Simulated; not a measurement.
# Ni4B4, r2SCAN: a self-consistent calculation at fixed positions

Program: an electronic-structure code (development build), plane waves with its own PAW datasets. The cell is a known structure type with other elements put in, then strained and with its atoms displaced. It was generated, and needn't be a real material.

## Input

Lengths are in Å, energies in eV and positions fractional. Keys for the starting density, mixing and convergence are left out.

```yaml
crystal:
  lattice:
    - [4.057085, 0.064471, 0.064853]
    - [0.085618, 5.25031, 0.100347]
    - [0.054323, 0.063293, 3.370134]
  atoms:
    - { symbol: Ni, position: [0.113201, 0.180185, 0.249621] }
    - { symbol: Ni, position: [0.91345, 0.830143, 0.765289] }
    - { symbol: Ni, position: [0.634137, 0.322009, 0.713951] }
    - { symbol: Ni, position: [0.371715, 0.668844, 0.247288] }
    - { symbol: B, position: [0.644096, 0.025817, 0.273984] }
    - { symbol: B, position: [0.352943, 0.9742, 0.720606] }
    - { symbol: B, position: [0.160781, 0.421404, 0.698267] }
    - { symbol: B, position: [0.849724, 0.516936, 0.239044] }
kpoints:
  mp_grid: { grid: [5, 4, 5], shift: [0.5, 0.5, 0.5] }
magnetization:
  spin_polarized: false
scf:
  occupations: { method: fermi_dirac }
  lower_state_search: "off"
hamiltonian:
  pseudopotentials: { kind: paw }
  xc: r2scan
basis:
  ecutwfc: 500
```

## Result

- Free energy: -24007.1742 eV per cell, -3000.8968 eV per atom (its zero depends on the PAW datasets)
- Energy extrapolated to zero smearing: -24007.1188 eV per cell
- Valence electrons: 84
- k-points at the start of the run: 50
- Spin: not polarised

Electrons near each atom are the smooth valence density's integral over a sphere (radii in Å: Ni 1.38, B 1.15). The spheres may overlap, only waves up to 11 Å⁻¹ are summed, and the values aren't ionic charges.

| Atom | Electrons |
|---|---|
| Ni 1 | 18.37 |
| Ni 2 | 18.04 |
| Ni 3 | 18.26 |
| Ni 4 | 18.01 |
| B 5 | 2.87 |
| B 6 | 2.95 |
| B 7 | 2.93 |
| B 8 | 2.89 |

Long-wave Fourier components of the smooth valence density, as the integral over the cell of the density times exp(-iG·r), in electrons:

| h k l | d, Å | Re | Im |
|---|---|---|---|
| 0 1 0 | 5.246 | -0.07 | -1.74 |
| 1 0 0 | 4.054 | 3.72 | -1.79 |
| 0 0 1 | 3.367 | -2.56 | -0.52 |
| 1 1 0 | 3.257 | 19.3 | 0.39 |
| 1 -1 0 | 3.160 | 12.6 | -0.66 |
| 0 1 1 | 2.883 | 1.60 | 6.00 |
| 0 1 -1 | 2.787 | 1.78 | 2.39 |
| 1 0 1 | 2.631 | -26.9 | 0.40 |
| 0 2 0 | 2.623 | -25.8 | 0.84 |
| 1 0 -1 | 2.551 | 32.4 | -2.93 |
| 1 1 1 | 2.400 | -31.4 | 2.52 |
| 1 -1 1 | 2.307 | 34.2 | 0.62 |
| 1 -1 -1 | 2.302 | -29.8 | 2.95 |
| 1 1 -1 | 2.287 | 26.3 | -2.04 |

This state isn't known to be the ground state. Spin polarisation was switched off, and a magnetic state may lie much lower.
